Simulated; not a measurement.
# Sr2MgC2O6, r2SCAN: a self-consistent calculation at fixed positions

Program: an electronic-structure code (development build), plane waves with its own PAW datasets. The cell is a known structure type with other elements put in, then strained and with its atoms displaced. It was generated, and needn't be a real material.

## Input

Lengths are in Å, energies in eV and positions fractional. Keys for the starting density, mixing and convergence are left out.

```yaml
crystal:
  lattice:
    - [2.548214, 4.519135, 0.022967]
    - [-2.640428, 4.572375, 0.048755]
    - [0.002198, -2.984671, 5.65866]
  atoms:
    - { symbol: Sr, position: [0.210047, 0.176671, 0.614916] }
    - { symbol: Sr, position: [0.788089, 0.812739, 0.383072] }
    - { symbol: Mg, position: [0.986454, 0.004382, 0.998386] }
    - { symbol: C, position: [0.578912, 0.609561, 0.77407] }
    - { symbol: C, position: [0.41709, 0.401181, 0.216073] }
    - { symbol: O, position: [0.803604, 0.294206, 0.797984] }
    - { symbol: O, position: [0.689678, 0.796023, 0.766082] }
    - { symbol: O, position: [0.304276, 0.655152, 0.763034] }
    - { symbol: O, position: [0.192856, 0.705909, 0.2294] }
    - { symbol: O, position: [0.328074, 0.209785, 0.236872] }
    - { symbol: O, position: [0.701959, 0.344447, 0.242307] }
kpoints:
  mp_grid: { grid: [4, 4, 3], shift: [0.5, 0.5, 0.5] }
magnetization:
  spin_polarized: false
scf:
  occupations: { method: gaussian, width: 0.0502 }
  lower_state_search: "off"
hamiltonian:
  pseudopotentials: { kind: paw }
  xc: r2scan
basis:
  ecutwfc: 500
```

## Result

- Free energy: -12954.9756 eV per cell, -1177.7251 eV per atom (its zero depends on the PAW datasets)
- Energy extrapolated to zero smearing: -12954.9715 eV per cell
- Valence electrons: 74
- k-points at the start of the run: 24
- Spin: not polarised

Electrons near each atom are the smooth valence density's integral over a sphere (radii in Å: Sr 1.40, Mg 1.40, C 1.06, O 0.95). The spheres may overlap, only waves up to 11 Å⁻¹ are summed, and the values aren't ionic charges.

| Atom | Electrons |
|---|---|
| Sr 1 | 8.13 |
| Sr 2 | 8.15 |
| Mg 3 | 9.30 |
| C 4 | 5.06 |
| C 5 | 5.26 |
| O 6 | 5.80 |
| O 7 | 5.88 |
| O 8 | 5.97 |
| O 9 | 5.87 |
| O 10 | 5.90 |
| O 11 | 5.99 |

Long-wave Fourier components of the smooth valence density, as its integral over the cell times exp(-iG·r), in electrons:

| h k l | d, Å | Re | Im |
|---|---|---|---|
| 0 0 1 | 5.682 | 2.72 | -0.16 |
| 0 1 0 | 4.410 | 3.00 | -0.04 |
| 1 1 -1 | 4.374 | 2.23 | 0.47 |
| 1 0 0 | 4.320 | 2.14 | 0.97 |
| 1 1 0 | 4.037 | 8.47 | 0.73 |
| 0 1 -1 | 3.983 | 6.96 | -1.64 |
| 1 0 -1 | 3.957 | 8.55 | 1.15 |
| 0 1 1 | 3.135 | -1.60 | -0.45 |
| 1 1 -2 | 3.084 | 0.58 | -1.52 |
| 1 0 1 | 3.082 | 0.98 | 1.39 |
| 0 0 2 | 2.841 | -20.4 | 1.74 |
| 1 1 1 | 2.748 | 23.7 | 0.52 |
| 1 0 -2 | 2.711 | 25.4 | 0.09 |
| 0 1 -2 | 2.706 | 21.3 | -0.60 |

This state isn't known to be the ground state.
